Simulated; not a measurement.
# Rh4Eu2, PBE +U: a self-consistent calculation at fixed positions

Program: an electronic-structure code (development build), plane waves with its own PAW datasets. The cell matches entry 1524593 of the Crystallography Open Database, at 1.015 times its volume per atom.

## Input

Lengths are in Å, energies in eV and positions fractional. Keys for the starting density, mixing and convergence are left out.

```yaml
crystal:
  lattice:
    - [0.0, 3.77928038, 3.77928038]
    - [3.77928038, 0.0, 3.77928038]
    - [3.77928038, 3.77928038, 0.0]
  atoms:
    - { symbol: Rh, position: [0.625, 0.625, 0.625] }
    - { symbol: Rh, position: [0.125, 0.625, 0.625] }
    - { symbol: Rh, position: [0.625, 0.625, 0.125] }
    - { symbol: Rh, position: [0.625, 0.125, 0.625] }
    - { symbol: Eu, position: [0.0, 0.0, 0.0] }
    - { symbol: Eu, position: [0.25, 0.25, 0.25] }
kpoints:
  mp_grid: { grid: [4, 4, 4], shift: [0.0, 0.0, 0.0] }
magnetization:
  spin_polarized: true
scf:
  occupations: { method: cold, width: 0.0457 }
hamiltonian:
  pseudopotentials: { kind: paw }
  xc: pbe
  hubbard:
    projectors: atomic
    sites: [{ species: Eu, l: f, u: 3.53, j: 0.92 }]
basis:
  ecutwfc: 420
```

## Result

- Free energy: -43146.3272 eV per cell, -7191.0545 eV per atom (its zero depends on the PAW datasets)
- Energy extrapolated to zero smearing: -43146.3286 eV per cell
- Valence electrons: 102
- k-points at the start of the run: 36 (the crystal's symmetry wasn't imposed)
- Spin: collinear
- Total spin moment of the cell: about 12.8 μB

Electrons near each atom are the smooth valence density's integral over a sphere (radii in Å: Rh 1.40, Eu 1.40). The spheres may overlap, only waves up to 11 Å⁻¹ are summed, and the values aren't ionic charges. The spin moments are the program's own, from other spheres that don't overlap.

| Atom | Electrons | Spin moment, μB |
|---|---|---|
| Rh 1 | 16.36 | -0.27 |
| Rh 2 | 16.37 | -0.27 |
| Rh 3 | 16.37 | -0.27 |
| Rh 4 | 16.37 | -0.27 |
| Eu 5 | 14.98 | 6.75 |
| Eu 6 | 14.98 | 6.75 |

Long-wave Fourier components of the smooth valence density, as its integral over the cell times exp(-iG·r), in electrons:

| h k l | d, Å | Re | Im |
|---|---|---|---|
| 0 0 1 | 4.364 | -6.50 | 6.50 |
| 0 1 0 | 4.364 | -6.50 | 6.50 |
| 1 0 0 | 4.364 | -6.50 | 6.50 |
| 1 1 1 | 4.364 | -6.50 | -6.50 |
| 0 1 -1 | 2.672 | 17.3 | 0.00 |
| 1 0 -1 | 2.672 | 17.3 | 0.00 |
| 1 1 2 | 2.672 | 17.3 | 0.00 |
| 1 2 1 | 2.672 | 17.3 | 0.00 |
| 1 -1 0 | 2.672 | 17.3 | 0.00 |
| 2 1 1 | 2.672 | 17.3 | 0.00 |
| 0 1 2 | 2.279 | 18.6 | 18.6 |
| 0 2 1 | 2.279 | 18.6 | 18.6 |
| 1 0 2 | 2.279 | 18.6 | 18.6 |
| 1 1 -1 | 2.279 | 18.6 | -18.6 |

This state isn't known to be the ground state.
